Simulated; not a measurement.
# AgHg2Ti, r2SCAN: a self-consistent calculation at fixed positions

Program: an electronic-structure code (development build), plane waves with its own PAW datasets. The cell is strained, with displaced atoms. It was generated, and needn't be a real material.

## Input

Lengths are in Å, energies in eV and positions fractional. Keys for the starting density, mixing and convergence are left out.

```yaml
crystal:
  lattice:
    - [4.192543, 0.015432, -0.001404]
    - [0.015432, 4.103429, 0.017745]
    - [-0.001374, 0.01736, 3.968196]
  atoms:
    - { symbol: Ag, position: [0.962974, 0.980459, 0.023373] }
    - { symbol: Hg, position: [0.021148, 0.53627, 0.513749] }
    - { symbol: Hg, position: [0.516647, 0.030562, 0.483321] }
    - { symbol: Ti, position: [0.457124, 0.56154, 0.95114] }
kpoints:
  mp_grid: { grid: [4, 5, 5], shift: [0.0, 0.0, 0.0] }
magnetization:
  spin_polarized: false
scf:
  occupations: { method: fermi_dirac }
  lower_state_search: "off"
hamiltonian:
  pseudopotentials: { kind: paw }
  xc: r2scan
basis:
  ecutwfc: 500
```

## Result

- Free energy: -37762.5965 eV per cell, -9440.6491 eV per atom (its zero depends on the PAW datasets)
- Energy extrapolated to zero smearing: -37762.5363 eV per cell
- Valence electrons: 71
- k-points at the start of the run: 51
- Spin: not polarised

Electrons near each atom are the smooth valence density's integral over a sphere (radii in Å: Ag 1.40, Hg 1.40, Ti 1.40). The spheres may overlap, only waves up to 11 Å⁻¹ are summed, and the values aren't ionic charges.

| Atom | Electrons |
|---|---|
| Ag 1 | 18.36 |
| Hg 2 | 18.93 |
| Hg 3 | 18.91 |
| Ti 4 | 10.90 |

Long-wave Fourier components of the smooth valence density, as its integral over the cell times exp(-iG·r), in electrons:

| h k l | d, Å | Re | Im |
|---|---|---|---|
| 1 0 0 | 4.192 | 6.05 | 0.66 |
| 0 1 0 | 4.103 | 6.83 | 5.78 |
| 0 0 1 | 3.968 | -6.95 | 0.23 |
| 1 1 0 | 2.943 | -4.53 | 11.5 |
| 1 -1 0 | 2.922 | -6.45 | 3.49 |
| 1 0 -1 | 2.883 | 4.16 | 2.88 |
| 1 0 1 | 2.881 | 6.67 | -0.13 |
| 0 1 1 | 2.865 | 4.74 | -2.40 |
| 0 1 -1 | 2.840 | 6.80 | 9.51 |
| 1 1 1 | 2.371 | 34.2 | -2.89 |
| 1 -1 -1 | 2.360 | 34.7 | 6.17 |
| 1 1 -1 | 2.358 | 32.6 | -3.91 |
| 1 -1 1 | 2.345 | 32.6 | 6.25 |
| 2 0 0 | 2.096 | 28.5 | 2.71 |

This state isn't known to be the ground state.
